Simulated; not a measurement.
# Mn2Sb2S4Br2, a composed functional: a self-consistent calculation at fixed positions

Program: an electronic-structure code (development build), plane waves with its own PAW datasets. The cell is a slab in vacuum. It was generated, and needn't be a real material.

## Input

Lengths are in Å, energies in eV and positions fractional. Keys for the starting density, mixing and convergence are left out.

```yaml
crystal:
  lattice:
    - [3.988382, 0.0, 0.0]
    - [-1.943291, 6.401254, 0.0]
    - [0.0, 0.0, 25.3058198]
  atoms:
    - { symbol: Mn, position: [0.000468, 0.004564, 0.54481926] }
    - { symbol: Sb, position: [0.30915, 0.595353, 0.66410889] }
    - { symbol: Sb, position: [0.700546, 0.419644, 0.42666935] }
    - { symbol: S, position: [0.910959, 0.866045, 0.64451085] }
    - { symbol: S, position: [0.081057, 0.154567, 0.44963291] }
    - { symbol: Br, position: [0.353406, 0.738808, 0.52050545] }
    - { symbol: Br, position: [0.636504, 0.276504, 0.57203401] }
    - { symbol: S, position: [0.34718, 0.714889, 0.37342773] }
    - { symbol: S, position: [0.641899, 0.287193, 0.33589111] }
    - { symbol: Mn, position: [0.005309, 0.00041, 0.35570513] }
kpoints:
  mp_grid: { grid: [5, 3, 1], shift: [0.5, 0.5, 0.0] }
magnetization:
  spin_polarized: false
scf:
  occupations: { method: cold, width: 0.0122 }
  lower_state_search: "off"
hamiltonian:
  pseudopotentials: { kind: paw }
  xc: { exchange: { rpw86: 0.75, slater: 0.25 }, correlation: pbe }
efield:
  axis: 3
  dipole_correction: true
basis:
  ecutwfc: 420
```

## Result

- Free energy: -29885.0549 eV per cell, -2988.5055 eV per atom (its zero depends on the PAW datasets)
- Energy extrapolated to zero smearing: -29885.0548 eV per cell
- Valence electrons: 98
- k-points at the start of the run: 8
- Spin: not polarised

Electrons near each atom are the smooth valence density's integral over a sphere (radii in Å: Mn 1.40, Sb 1.40, S 1.32, Br 1.40). The spheres may overlap, only waves up to 11 Å⁻¹ are summed, and the values aren't ionic charges.

| Atom | Electrons |
|---|---|
| Mn 1 | 13.97 |
| Sb 2 | 12.82 |
| Sb 3 | 12.88 |
| S 4 | 5.09 |
| S 5 | 5.19 |
| Br 6 | 5.97 |
| Br 7 | 5.96 |
| S 8 | 5.03 |
| S 9 | 5.14 |
| Mn 10 | 13.82 |

Long-wave Fourier components of the smooth valence density, as its integral over the cell times exp(-iG·r), in electrons:

| h k l | d, Å | Re | Im |
|---|---|---|---|
| 0 0 1 | 25.306 | -74.0 | -4.05 |
| 0 0 2 | 12.653 | 21.7 | 6.83 |
| 0 0 3 | 8.435 | 18.7 | -5.69 |
| 0 1 0 | 6.401 | 7.67 | 0.40 |
| 0 0 4 | 6.327 | -23.8 | -1.16 |
| 0 1 1 | 6.206 | -19.9 | -5.55 |
| 0 1 -1 | 6.206 | 4.09 | 10.1 |
| 0 1 2 | 5.712 | 20.5 | -3.76 |
| 0 1 -2 | 5.712 | -5.76 | -10.7 |
| 0 1 3 | 5.099 | -8.96 | 21.3 |
| 0 1 -3 | 5.099 | -0.54 | -4.47 |
| 0 0 5 | 5.061 | 4.27 | 11.3 |
| 0 1 4 | 4.500 | -2.27 | -31.4 |
| 0 1 -4 | 4.500 | 5.80 | 26.3 |

This state isn't known to be the ground state.
